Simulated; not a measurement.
# Fe2La2As2, LDA with spin-orbit coupling: a self-consistent calculation at fixed positions

Program: an electronic-structure code (development build), plane waves with its own PAW datasets. The cell is a known structure type with other elements put in, at an estimated volume. It was generated, and needn't be a real material.

## Input

Lengths are in Å, energies in eV and positions fractional. Keys for the starting density, mixing and convergence are left out.

```yaml
crystal:
  lattice:
    - [4.258131, 0.0, 0.0]
    - [0.0, 4.258131, 0.0]
    - [0.0, 0.0, 7.15966]
  atoms:
    - { symbol: Fe, position: [0.0, 0.0, 0.0] }
    - { symbol: Fe, position: [0.5, 0.5, 0.0] }
    - { symbol: La, position: [0.5, 0.0, 0.76] }
    - { symbol: La, position: [0.0, 0.5, 0.24] }
    - { symbol: As, position: [0.5, 0.0, 0.24] }
    - { symbol: As, position: [0.0, 0.5, 0.76] }
kpoints:
  mp_grid: { grid: [4, 4, 3], shift: [0.0, 0.0, 0.0] }
magnetization:
  noncollinear: true
  spin_orbit: true
scf:
  occupations: { method: fermi_dirac }
hamiltonian:
  pseudopotentials: { kind: paw_fr }
  xc: lda
basis:
  ecutwfc: 420
```

## Result

- Free energy: -30552.6666 eV per cell, -5092.1111 eV per atom (its zero depends on the PAW datasets)
- Energy extrapolated to zero smearing: -30552.5560 eV per cell
- Valence electrons: 84
- k-points at the start of the run: 12
- Spin: spinor wavefunctions, with every site's spin moment under 0.01 μB

Electrons near each atom are the smooth valence density's integral over a sphere (radii in Å: Fe 1.40, La 1.40, As 1.40). The spheres may overlap, only waves up to 11 Å⁻¹ are summed, and the values aren't ionic charges.

| Atom | Electrons |
|---|---|
| Fe 1 | 15.82 |
| Fe 2 | 15.82 |
| La 3 | 8.48 |
| La 4 | 8.48 |
| As 5 | 14.13 |
| As 6 | 14.13 |

Long-wave Fourier components of the smooth valence density, as its integral over the cell times exp(-iG·r), in electrons:

| h k l | d, Å | Re | Im |
|---|---|---|---|
| 0 0 1 | 7.160 | 33.0 | 0.00 |
| 0 1 1 | 3.660 | 0.00 | -11.7 |
| 0 1 -1 | 3.660 | 0.00 | 11.7 |
| 1 0 1 | 3.660 | 0.00 | 11.7 |
| 1 0 -1 | 3.660 | 0.00 | -11.7 |
| 0 0 2 | 3.580 | -7.72 | 0.00 |
| 1 1 0 | 3.011 | -5.19 | 0.00 |
| 1 -1 0 | 3.011 | -5.19 | 0.00 |
| 1 1 1 | 2.776 | 20.3 | 0.00 |
| 1 1 -1 | 2.776 | 20.3 | 0.00 |
| 1 -1 1 | 2.776 | 20.3 | 0.00 |
| 1 -1 -1 | 2.776 | 20.3 | 0.00 |
| 0 1 2 | 2.740 | 0.00 | -1.39 |
| 0 1 -2 | 2.740 | 0.00 | 1.39 |

A later search on this cell and these settings reached a lower state, so the state above isn't the ground state.
